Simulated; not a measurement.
# Bi2Ba2S8B2, PBE: a self-consistent calculation at fixed positions

Program: an electronic-structure code (development build), plane waves with its own PAW datasets. The cell is strained, with displaced atoms. It was generated, and needn't be a real material.

## Input

Lengths are in Å, energies in eV and positions fractional. Keys for the starting density, mixing and convergence are left out.

```yaml
crystal:
  lattice:
    - [-0.014394, 6.309926, -0.008684]
    - [7.420259, -3.172235, -0.045488]
    - [1.5532, 0.006792, -7.448289]
  atoms:
    - { symbol: Bi, position: [0.45702, 0.912552, 0.268984] }
    - { symbol: Bi, position: [0.543501, 0.101901, 0.743412] }
    - { symbol: Ba, position: [0.824368, 0.636075, 0.703715] }
    - { symbol: Ba, position: [0.153702, 0.356744, 0.31835] }
    - { symbol: S, position: [0.303033, 0.673215, 0.567059] }
    - { symbol: S, position: [0.669868, 0.325489, 0.442243] }
    - { symbol: S, position: [0.955757, 0.932038, 0.3257] }
    - { symbol: S, position: [0.060034, 0.081969, 0.666271] }
    - { symbol: S, position: [0.631453, 0.723508, 0.072717] }
    - { symbol: S, position: [0.883221, 0.269175, 0.938594] }
    - { symbol: S, position: [0.380746, 0.286779, 0.928183] }
    - { symbol: S, position: [0.105474, 0.710355, 0.060011] }
    - { symbol: B, position: [0.93231, 0.812281, 0.138019] }
    - { symbol: B, position: [0.083533, 0.205351, 0.845378] }
kpoints:
  mp_grid: { grid: [3, 3, 3], shift: [0.0, 0.0, 0.5] }
magnetization:
  spin_polarized: false
scf:
  occupations: { method: fermi_dirac }
  lower_state_search: "off"
hamiltonian:
  pseudopotentials: { kind: paw }
  xc: pbe
basis:
  ecutwfc: 420
```

## Result

- Free energy: -44233.0193 eV per cell, -3159.5014 eV per atom (its zero depends on the PAW datasets)
- Energy extrapolated to zero smearing: -44233.0193 eV per cell
- Valence electrons: 104
- k-points at the start of the run: 14
- Spin: not polarised

Electrons near each atom are the smooth valence density's integral over a sphere (radii in Å: Bi 1.40, Ba 1.40, S 1.32, B 1.15). The spheres may overlap, only waves up to 11 Å⁻¹ are summed, and the values aren't ionic charges.

| Atom | Electrons |
|---|---|
| Bi 1 | 12.60 |
| Bi 2 | 12.69 |
| Ba 3 | 7.34 |
| Ba 4 | 7.35 |
| S 5 | 5.25 |
| S 6 | 5.27 |
| S 7 | 5.45 |
| S 8 | 5.52 |
| S 9 | 5.43 |
| S 10 | 5.59 |
| S 11 | 5.44 |
| S 12 | 5.52 |
| B 13 | 3.30 |
| B 14 | 3.36 |

Long-wave Fourier components of the smooth valence density, as the integral over the cell of the density times exp(-iG·r), in electrons:

| h k l | d, Å | Re | Im |
|---|---|---|---|
| 0 0 1 | 7.438 | -0.32 | 0.81 |
| 0 1 0 | 7.247 | 13.6 | -1.75 |
| 0 1 1 | 5.842 | 14.4 | -0.60 |
| 1 -1 0 | 5.796 | -10.7 | -1.16 |
| 1 0 0 | 5.775 | -6.21 | 0.05 |
| 1 0 1 | 4.765 | -6.37 | 0.86 |
| 1 -1 -1 | 4.764 | -8.43 | -0.95 |
| 0 1 -1 | 4.717 | -14.9 | 2.02 |
| 1 -1 1 | 4.401 | 14.3 | -0.05 |
| 1 0 -1 | 4.381 | 9.10 | 2.26 |
| 1 -2 0 | 3.845 | -9.96 | -0.11 |
| 1 1 0 | 3.826 | -10.7 | 0.54 |
| 0 0 2 | 3.719 | -15.9 | 1.90 |
| 1 -2 -1 | 3.674 | -11.4 | -1.10 |

This state isn't known to be the ground state.
